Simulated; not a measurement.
# Sb2Na2Ti2O, r2SCAN: a self-consistent calculation at fixed positions

Program: an electronic-structure code (development build), plane waves with its own PAW datasets. The cell is strained, with displaced atoms. It was generated, and needn't be a real material.

## Input

Lengths are in Å, energies in eV and positions fractional. Keys for the starting density, mixing and convergence are left out.

```yaml
crystal:
  lattice:
    - [0.091434, 4.156983, 0.073584]
    - [4.15968, 0.091434, -0.006255]
    - [2.138028, 1.977505, -8.254543]
  atoms:
    - { symbol: Sb, position: [0.119494, 0.137766, 0.738707] }
    - { symbol: Sb, position: [0.928446, 0.854239, 0.248059] }
    - { symbol: Na, position: [0.322528, 0.34784, 0.382938] }
    - { symbol: Na, position: [0.687233, 0.673721, 0.622893] }
    - { symbol: Ti, position: [0.495552, 0.977561, 0.003402] }
    - { symbol: Ti, position: [0.968001, 0.500175, 0.028325] }
    - { symbol: O, position: [0.516415, 0.447671, 0.998371] }
kpoints:
  mp_grid: { grid: [5, 5, 2], shift: [0.0, 0.0, 0.5] }
magnetization:
  spin_polarized: false
scf:
  occupations: { method: fermi_dirac }
  lower_state_search: "off"
hamiltonian:
  pseudopotentials: { kind: paw }
  xc: r2scan
basis:
  ecutwfc: 500
```

## Result

- Free energy: -21558.0117 eV per cell, -3079.7160 eV per atom (its zero depends on the PAW datasets)
- Energy extrapolated to zero smearing: -21557.9498 eV per cell
- Valence electrons: 78
- k-points at the start of the run: 25
- Spin: not polarised

Electrons near each atom are the smooth valence density's integral over a sphere (radii in Å: Sb 1.40, Na 1.40, Ti 1.40, O 0.95). The spheres may overlap, only waves up to 11 Å⁻¹ are summed, and the values aren't ionic charges.

| Atom | Electrons |
|---|---|
| Sb 1 | 13.20 |
| Sb 2 | 13.36 |
| Na 3 | 8.34 |
| Na 4 | 8.32 |
| Ti 5 | 11.02 |
| Ti 6 | 11.00 |
| O 7 | 5.75 |

Long-wave Fourier components of the smooth valence density, as its integral over the cell times exp(-iG·r), in electrons:

| h k l | d, Å | Re | Im |
|---|---|---|---|
| 0 0 1 | 8.284 | 14.5 | -1.91 |
| 0 0 2 | 4.142 | 1.09 | -5.31 |
| 1 0 0 | 4.062 | 6.74 | -0.48 |
| 0 1 1 | 4.036 | 8.98 | 2.33 |
| 0 1 0 | 4.028 | 1.30 | 0.54 |
| 1 0 1 | 3.994 | 1.95 | -0.47 |
| 1 0 -1 | 3.377 | -3.76 | 5.19 |
| 0 1 2 | 3.328 | -5.61 | -0.71 |
| 0 1 -1 | 3.314 | -6.52 | -1.95 |
| 1 0 2 | 3.264 | -8.91 | -0.42 |
| 1 1 1 | 3.005 | 20.5 | -3.16 |
| 1 -1 0 | 2.875 | 19.4 | -4.92 |
| 1 1 0 | 2.845 | -15.5 | -1.00 |
| 1 1 2 | 2.804 | -22.8 | 2.85 |

This state isn't known to be the ground state.
